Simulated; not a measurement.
# Dy3Al6, PBE: a self-consistent calculation at fixed positions

Program: an electronic-structure code (development build), plane waves with its own PAW datasets. The cell is a known structure type with other elements put in, then strained and with its atoms displaced. It was generated, and needn't be a real material.

## Input

Lengths are in Å, energies in eV and positions fractional. Keys for the starting density, mixing and convergence are left out.

```yaml
crystal:
  lattice:
    - [5.345318, 0.161716, -0.057076]
    - [-2.532609, 4.479455, -0.012763]
    - [-0.079505, -0.06643, 7.207563]
  atoms:
    - { symbol: Dy, position: [0.482924, 0.498383, 0.174638] }
    - { symbol: Dy, position: [0.013684, 0.50686, 0.82602] }
    - { symbol: Dy, position: [0.489259, 0.001679, 0.509659] }
    - { symbol: Al, position: [0.847545, 0.171257, 0.166964] }
    - { symbol: Al, position: [0.67138, 0.843037, 0.836948] }
    - { symbol: Al, position: [0.833808, 0.676746, 0.506346] }
    - { symbol: Al, position: [0.171443, 0.832855, 0.167924] }
    - { symbol: Al, position: [0.316098, 0.162922, 0.830887] }
    - { symbol: Al, position: [0.155306, 0.329781, 0.503445] }
kpoints:
  mp_grid: { grid: [4, 4, 3], shift: [0.5, 0.0, 0.0] }
magnetization:
  spin_polarized: false
scf:
  occupations: { method: fermi_dirac }
  lower_state_search: "off"
hamiltonian:
  pseudopotentials: { kind: paw }
  xc: pbe
basis:
  ecutwfc: 420
```

## Result

- Free energy: -35029.8563 eV per cell, -3892.2063 eV per atom (its zero depends on the PAW datasets)
- Energy extrapolated to zero smearing: -35028.7910 eV per cell
- Valence electrons: 78
- k-points at the start of the run: 24
- Spin: not polarised

Electrons near each atom are the smooth valence density's integral over a sphere (radii in Å: Dy 1.40, Al 1.40). The spheres may overlap, only waves up to 11 Å⁻¹ are summed, and the values aren't ionic charges.

| Atom | Electrons |
|---|---|
| Dy 1 | 18.13 |
| Dy 2 | 18.18 |
| Dy 3 | 18.15 |
| Al 4 | 2.07 |
| Al 5 | 2.11 |
| Al 6 | 2.11 |
| Al 7 | 2.10 |
| Al 8 | 2.13 |
| Al 9 | 2.16 |

Long-wave Fourier components of the smooth valence density, as its integral over the cell times exp(-iG·r), in electrons:

| h k l | d, Å | Re | Im |
|---|---|---|---|
| 0 0 1 | 7.205 | -1.51 | 1.21 |
| 1 0 0 | 4.731 | -14.2 | -4.37 |
| 0 1 0 | 4.553 | -14.3 | 0.34 |
| 1 -1 0 | 4.487 | -14.3 | 1.27 |
| 1 0 -1 | 4.006 | 14.2 | -24.2 |
| 1 0 1 | 3.906 | 13.5 | 23.2 |
| 0 1 -1 | 3.880 | -25.5 | -0.63 |
| 1 -1 -1 | 3.825 | 12.7 | 27.2 |
| 0 1 1 | 3.820 | -26.7 | 1.37 |
| 1 -1 1 | 3.794 | 14.3 | -22.9 |
| 0 0 2 | 3.603 | -2.41 | -1.79 |
| 1 0 -2 | 2.905 | -11.4 | -20.0 |
| 0 1 -2 | 2.849 | 25.9 | 1.14 |
| 1 0 2 | 2.829 | -11.8 | 21.0 |

This state isn't known to be the ground state.
